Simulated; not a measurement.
# Cu4K4O4, PBE: a self-consistent calculation at fixed positions

Program: an electronic-structure code (development build), plane waves with its own PAW datasets. The cell is a known structure type with other elements put in, at an estimated volume. It was generated, and needn't be a real material.

## Input

Lengths are in Å, energies in eV and positions fractional. Keys for the starting density, mixing and convergence are left out.

```yaml
crystal:
  lattice:
    - [0.0, 0.0, 5.554641]
    - [4.559259, -4.559259, 2.777321]
    - [4.559259, 4.559259, -2.777321]
  atoms:
    - { symbol: Cu, position: [0.1354, 0.0, 0.2708] }
    - { symbol: Cu, position: [0.1354, 0.7292, 0.0] }
    - { symbol: Cu, position: [0.8646, 0.0, 0.7292] }
    - { symbol: Cu, position: [0.8646, 0.2708, 0.0] }
    - { symbol: K, position: [0.1923, 0.3077, 0.6923] }
    - { symbol: K, position: [0.5, 0.3077, 0.3077] }
    - { symbol: K, position: [0.8077, 0.6923, 0.3077] }
    - { symbol: K, position: [0.5, 0.6923, 0.6923] }
    - { symbol: O, position: [0.0, 0.2697, 0.2697] }
    - { symbol: O, position: [0.2697, 0.7303, 0.2697] }
    - { symbol: O, position: [0.0, 0.7303, 0.7303] }
    - { symbol: O, position: [0.7303, 0.2697, 0.7303] }
kpoints:
  mp_grid: { grid: [4, 3, 3], shift: [0.0, 0.5, 0.5] }
magnetization:
  spin_polarized: false
scf:
  occupations: { method: fermi_dirac }
  lower_state_search: "off"
hamiltonian:
  pseudopotentials: { kind: paw }
  xc: pbe
basis:
  ecutwfc: 420
```

## Result

- Free energy: -34922.6774 eV per cell, -2910.2231 eV per atom (its zero depends on the PAW datasets)
- Energy extrapolated to zero smearing: -34922.6768 eV per cell
- Valence electrons: 136
- k-points at the start of the run: 14
- Spin: not polarised

Electrons near each atom are the smooth valence density's integral over a sphere (radii in Å: Cu 1.40, K 1.40, O 0.95). The spheres may overlap, only waves up to 11 Å⁻¹ are summed, and the values aren't ionic charges.

| Atom | Electrons |
|---|---|
| Cu 1 | 19.71 |
| Cu 2 | 19.71 |
| Cu 3 | 19.71 |
| Cu 4 | 19.71 |
| K 5 | 7.84 |
| K 6 | 7.84 |
| K 7 | 7.84 |
| K 8 | 7.84 |
| O 9 | 5.77 |
| O 10 | 5.77 |
| O 11 | 5.77 |
| O 12 | 5.77 |

Long-wave Fourier components of the smooth valence density, as the integral over the cell of the density times exp(-iG·r), in electrons:

| h k l | d, Å | Re | Im |
|---|---|---|---|
| 0 0 1 | 6.448 | 17.1 | 0.00 |
| 0 1 0 | 6.448 | 17.1 | 0.00 |
| 1 1 -1 | 4.744 | 45.4 | 0.00 |
| 1 0 0 | 4.744 | 45.4 | 0.00 |
| 1 0 -1 | 4.744 | 45.4 | 0.00 |
| 1 1 0 | 4.744 | 45.4 | 0.00 |
| 0 1 1 | 4.559 | -5.11 | 0.00 |
| 0 1 -1 | 4.559 | -5.11 | 0.00 |
| 1 0 1 | 3.287 | -3.52 | 0.00 |
| 1 -1 0 | 3.287 | -3.52 | 0.00 |
| 1 0 -2 | 3.287 | -3.52 | 0.00 |
| 1 1 1 | 3.287 | -3.52 | 0.00 |
| 1 1 -2 | 3.287 | -3.52 | 0.00 |
| 1 2 0 | 3.287 | -3.52 | 0.00 |

This state isn't known to be the ground state.
